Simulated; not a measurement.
# KF6RhRb2, BLYP: a self-consistent calculation at fixed positions

Program: an electronic-structure code (development build), plane waves with its own PAW datasets. The cell is strained, with displaced atoms. It was generated, and needn't be a real material.

## Input

Lengths are in Å, energies in eV and positions fractional. Keys for the starting density, mixing and convergence are left out.

```yaml
crystal:
  lattice:
    - [0.087014, 4.41436, 4.387726]
    - [4.527846, 0.022463, 4.452277]
    - [4.522017, 4.473083, 0.028292]
  atoms:
    - { symbol: K, position: [0.506504, 0.499159, 0.49791] }
    - { symbol: F, position: [0.760278, 0.234933, 0.24586] }
    - { symbol: F, position: [0.214703, 0.775958, 0.221598] }
    - { symbol: F, position: [0.208205, 0.792841, 0.766543] }
    - { symbol: F, position: [0.779724, 0.256288, 0.748228] }
    - { symbol: F, position: [0.23975, 0.178717, 0.811088] }
    - { symbol: F, position: [0.772268, 0.739851, 0.254647] }
    - { symbol: Rh, position: [0.995621, 0.005787, 0.985349] }
    - { symbol: Rb, position: [0.240465, 0.25368, 0.265344] }
    - { symbol: Rb, position: [0.749122, 0.793867, 0.722893] }
kpoints:
  mp_grid: { grid: [4, 4, 4], shift: [0.0, 0.5, 0.5] }
magnetization:
  spin_polarized: false
scf:
  occupations: { method: fermi_dirac, width: 0.0223 }
  lower_state_search: "off"
hamiltonian:
  pseudopotentials: { kind: paw }
  xc: blyp
basis:
  ecutwfc: 420
```

## Result

- Free energy: -19391.7655 eV per cell, -1939.1766 eV per atom (its zero depends on the PAW datasets)
- Energy extrapolated to zero smearing: -19391.7655 eV per cell
- Valence electrons: 86
- k-points at the start of the run: 32
- Spin: not polarised

Electrons near each atom are the smooth valence density's integral over a sphere (radii in Å: K 1.40, F 0.96, Rh 1.40, Rb 1.40). The spheres may overlap, only waves up to 11 Å⁻¹ are summed, and the values aren't ionic charges.

| Atom | Electrons |
|---|---|
| K 1 | 8.04 |
| F 2 | 6.67 |
| F 3 | 6.69 |
| F 4 | 6.71 |
| F 5 | 6.70 |
| F 6 | 6.75 |
| F 7 | 6.69 |
| Rh 8 | 16.51 |
| Rb 9 | 7.44 |
| Rb 10 | 7.45 |

Long-wave Fourier components of the smooth valence density, as its integral over the cell times exp(-iG·r), in electrons:

| h k l | d, Å | Re | Im |
|---|---|---|---|
| 1 1 1 | 5.178 | 12.2 | 1.37 |
| 0 1 0 | 5.145 | 14.1 | -0.43 |
| 0 0 1 | 5.135 | 9.30 | 0.61 |
| 1 0 0 | 5.046 | 13.3 | 0.99 |
| 0 1 1 | 4.480 | 21.1 | 4.32 |
| 1 0 1 | 4.432 | 20.7 | -3.11 |
| 1 1 0 | 4.405 | 21.4 | -2.49 |
| 1 1 2 | 3.180 | 14.2 | -1.11 |
| 1 2 1 | 3.175 | 14.7 | -4.20 |
| 0 1 -1 | 3.138 | 15.3 | -6.07 |
| 1 -1 0 | 3.122 | 14.2 | -4.44 |
| 2 1 1 | 3.111 | 14.7 | 1.30 |
| 1 0 -1 | 3.109 | 14.2 | -5.16 |
| 1 2 2 | 2.722 | 5.66 | 1.98 |

This state isn't known to be the ground state.
